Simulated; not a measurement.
# Ba2Zn2P2F2, PBE with spin-orbit coupling: a self-consistent calculation at fixed positions

Program: an electronic-structure code (development build), plane waves with its own PAW datasets. The cell is strained, with displaced atoms. It was generated, and needn't be a real material.

## Input

Lengths are in Å, energies in eV and positions fractional. Keys for the starting density, mixing and convergence are left out.

```yaml
crystal:
  lattice:
    - [4.196323, 0.094095, 0.04105]
    - [0.094095, 4.11094, -0.027613]
    - [0.093406, -0.062832, 9.524045]
  atoms:
    - { symbol: Ba, position: [0.222292, 0.254753, 0.316677] }
    - { symbol: Ba, position: [0.718025, 0.723393, 0.660984] }
    - { symbol: Zn, position: [0.30519, 0.722783, 0.989156] }
    - { symbol: Zn, position: [0.708755, 0.22999, 0.008319] }
    - { symbol: P, position: [0.766493, 0.710971, 0.149351] }
    - { symbol: P, position: [0.267768, 0.377799, 0.844612] }
    - { symbol: F, position: [0.23065, 0.775316, 0.479242] }
    - { symbol: F, position: [0.754841, 0.309967, 0.473925] }
kpoints:
  mp_grid: { grid: [4, 5, 2], shift: [0.5, 0.0, 0.0] }
magnetization:
  noncollinear: true
  spin_orbit: true
scf:
  occupations: { method: fermi_dirac }
hamiltonian:
  pseudopotentials: { kind: paw_fr }
  xc: pbe
basis:
  ecutwfc: 420
```

## Result

- Free energy: -21682.7080 eV per cell, -2710.3385 eV per atom (its zero depends on the PAW datasets)
- Energy extrapolated to zero smearing: -21682.7079 eV per cell
- Valence electrons: 68
- k-points at the start of the run: 20
- Spin: spinor wavefunctions, with every site's spin moment under 0.01 μB

Electrons near each atom are the smooth valence density's integral over a sphere (radii in Å: Ba 1.40, Zn 1.40, P 1.39, F 0.96). The spheres may overlap, only waves up to 11 Å⁻¹ are summed, and the values aren't ionic charges.

| Atom | Electrons |
|---|---|
| Ba 1 | 7.43 |
| Ba 2 | 7.38 |
| Zn 3 | 11.69 |
| Zn 4 | 11.32 |
| P 5 | 4.55 |
| P 6 | 4.85 |
| F 7 | 6.71 |
| F 8 | 6.72 |

Long-wave Fourier components of the smooth valence density, as its integral over the cell times exp(-iG·r), in electrons:

| h k l | d, Å | Re | Im |
|---|---|---|---|
| 0 0 1 | 9.522 | 6.36 | -2.32 |
| 0 0 2 | 4.761 | 23.3 | 3.11 |
| 1 0 0 | 4.192 | -5.07 | 0.23 |
| 0 1 0 | 4.107 | -5.77 | 1.06 |
| 1 0 1 | 3.866 | -9.17 | -2.65 |
| 1 0 -1 | 3.809 | -3.62 | 2.08 |
| 0 1 -1 | 3.791 | 5.86 | 1.10 |
| 0 1 1 | 3.752 | -6.20 | -2.17 |
| 1 0 2 | 3.178 | 7.29 | 2.05 |
| 0 0 3 | 3.174 | 10.1 | -3.10 |
| 0 1 -2 | 3.132 | -7.86 | 2.35 |
| 1 0 -2 | 3.116 | -15.5 | 0.43 |
| 0 1 2 | 3.089 | 6.70 | -0.03 |
| 1 1 0 | 3.003 | 17.1 | -1.20 |

This state isn't known to be the ground state.
